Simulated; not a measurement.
# TmK3O8V2, a composed functional: a self-consistent calculation at fixed positions

Program: an electronic-structure code (development build), plane waves with its own PAW datasets. The cell is strained, with displaced atoms. It was generated, and needn't be a real material.

## Input

Lengths are in Å, energies in eV and positions fractional. Keys for the starting density, mixing and convergence are left out.

```yaml
crystal:
  lattice:
    - [5.72924544, 0.000638, -0.05622924]
    - [-2.86407019, 5.11129975, 0.06446665]
    - [-0.07271525, 0.05428269, 7.34149324]
  atoms:
    - { symbol: Tm, position: [0.00096452, 0.00617231, 0.5003893] }
    - { symbol: K, position: [0.66677274, 0.33133768, 0.70219151] }
    - { symbol: K, position: [0.3349284, 0.66337586, 0.29664046] }
    - { symbol: O, position: [0.66307813, 0.33074958, 0.0362095] }
    - { symbol: O, position: [0.3353299, 0.66545207, 0.96347349] }
    - { symbol: O, position: [0.1736021, 0.82375614, 0.67080864] }
    - { symbol: O, position: [0.17388361, 0.35156353, 0.66965717] }
    - { symbol: O, position: [0.65157662, 0.83389482, 0.66967832] }
    - { symbol: O, position: [0.82961984, 0.18069379, 0.33265547] }
    - { symbol: O, position: [0.34542131, 0.17892167, 0.32971705] }
    - { symbol: O, position: [0.82542076, 0.64727596, 0.32429742] }
    - { symbol: V, position: [0.67232524, 0.33360624, 0.25864636] }
    - { symbol: V, position: [0.32888464, 0.66135423, 0.74514182] }
    - { symbol: K, position: [0.00429069, 0.00320256, 0.99680041] }
kpoints:
  mp_grid: { grid: [4, 4, 3], shift: [0.5, 0.0, 0.5] }
magnetization:
  spin_polarized: false
scf:
  occupations: { method: fermi_dirac }
  lower_state_search: "off"
hamiltonian:
  pseudopotentials: { kind: paw }
  xc:
    exchange: { pbe: { weight: 1.0, kappa: 0.964, mu: 0.2048 } }
    correlation: pbesol
basis:
  ecutwfc: 420
```

## Result

- Free energy: -27909.9383 eV per cell, -1993.5670 eV per atom (its zero depends on the PAW datasets)
- Energy extrapolated to zero smearing: -27909.6746 eV per cell
- Valence electrons: 124
- k-points at the start of the run: 24
- Spin: not polarised

Electrons near each atom are the smooth valence density's integral over a sphere (radii in Å: Tm 1.40, K 1.40, O 0.95, V 1.40). The spheres may overlap, only waves up to 11 Å⁻¹ are summed, and the values aren't ionic charges.

| Atom | Electrons |
|---|---|
| Tm 1 | 21.24 |
| K 2 | 7.90 |
| K 3 | 7.90 |
| O 4 | 5.74 |
| O 5 | 5.77 |
| O 6 | 5.81 |
| O 7 | 5.79 |
| O 8 | 5.77 |
| O 9 | 5.87 |
| O 10 | 5.77 |
| O 11 | 5.77 |
| V 12 | 15.61 |
| V 13 | 15.59 |
| K 14 | 7.81 |

Long-wave Fourier components of the smooth valence density, as its integral over the cell times exp(-iG·r), in electrons:

| h k l | d, Å | Re | Im |
|---|---|---|---|
| 0 0 1 | 7.340 | -24.2 | 0.17 |
| 0 1 0 | 5.111 | 6.26 | -1.55 |
| 1 0 0 | 4.998 | 7.52 | -0.36 |
| 1 -1 0 | 4.996 | 6.59 | 1.18 |
| 0 1 1 | 4.223 | -33.9 | 1.77 |
| 1 -1 -1 | 4.178 | 1.46 | -0.60 |
| 0 1 -1 | 4.166 | 1.04 | 0.51 |
| 1 0 -1 | 4.151 | -34.3 | -0.26 |
| 1 0 1 | 4.112 | 0.95 | -0.19 |
| 1 -1 1 | 4.084 | -33.5 | -0.95 |
| 0 0 2 | 3.670 | -12.3 | 0.41 |
| 0 1 2 | 3.002 | 28.5 | -1.24 |
| 1 -1 -2 | 2.993 | 27.4 | 0.30 |
| 1 0 -2 | 2.973 | 26.5 | -0.31 |

This state isn't known to be the ground state.
